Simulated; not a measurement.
# TaNi2, r2SCAN: a self-consistent calculation at fixed positions

Program: an electronic-structure code (development build), plane waves with its own PAW datasets. The cell is a known structure type with other elements put in, then strained and with its atoms displaced. It was generated, and needn't be a real material.

## Input

Lengths are in Å, energies in eV and positions fractional. Keys for the starting density, mixing and convergence are left out.

```yaml
crystal:
  lattice:
    - [-0.004599, 0.007722, 3.680314]
    - [2.586254, 0.006823, -0.003228]
    - [1.305654, 3.92742, -1.833646]
  atoms:
    - { symbol: Ta, position: [0.011009, 0.986861, 0.004535] }
    - { symbol: Ni, position: [0.353539, 0.661162, 0.70056] }
    - { symbol: Ni, position: [0.652848, 0.355886, 0.31333] }
kpoints:
  mp_grid: { grid: [5, 7, 5], shift: [0.0, 0.5, 0.0] }
magnetization:
  spin_polarized: false
scf:
  occupations: { method: fermi_dirac, width: 0.0162 }
  lower_state_search: "off"
hamiltonian:
  pseudopotentials: { kind: paw }
  xc: r2scan
basis:
  ecutwfc: 500
```

## Result

- Free energy: -21635.2518 eV per cell, -7211.7506 eV per atom (its zero depends on the PAW datasets)
- Energy extrapolated to zero smearing: -21635.2508 eV per cell
- Valence electrons: 49
- k-points at the start of the run: 88
- Spin: not polarised

Electrons near each atom are the smooth valence density's integral over a sphere (radii in Å: Ta 1.40, Ni 1.38). The spheres may overlap, only waves up to 11 Å⁻¹ are summed, and the values aren't ionic charges.

| Atom | Electrons |
|---|---|
| Ta 1 | 11.69 |
| Ni 2 | 18.12 |
| Ni 3 | 18.11 |

Long-wave Fourier components of the smooth valence density, as the integral over the cell of the density times exp(-iG·r), in electrons:

| h k l | d, Å | Re | Im |
|---|---|---|---|
| 0 0 1 | 3.928 | -1.93 | 0.21 |
| 1 0 0 | 3.338 | -9.51 | -0.18 |
| 1 0 -1 | 3.327 | -8.45 | -0.68 |
| 0 1 1 | 2.460 | -8.88 | 1.62 |
| 0 1 0 | 2.453 | -9.07 | 1.16 |
| 1 0 1 | 2.138 | 25.1 | -1.73 |
| 1 0 -2 | 2.129 | 25.3 | 1.39 |
| 1 -1 -1 | 2.119 | 25.6 | 1.23 |
| 1 1 0 | 2.114 | 25.6 | -1.56 |
| 0 0 2 | 1.964 | -12.2 | 1.17 |
| 1 1 1 | 1.866 | -3.48 | 0.71 |
| 1 -1 -2 | 1.866 | -4.30 | -1.15 |
| 1 -1 0 | 1.863 | -3.42 | -0.65 |
| 1 1 -1 | 1.856 | -4.21 | 0.34 |

This state isn't known to be the ground state. Spin polarisation was switched off, and a magnetic state may lie much lower.
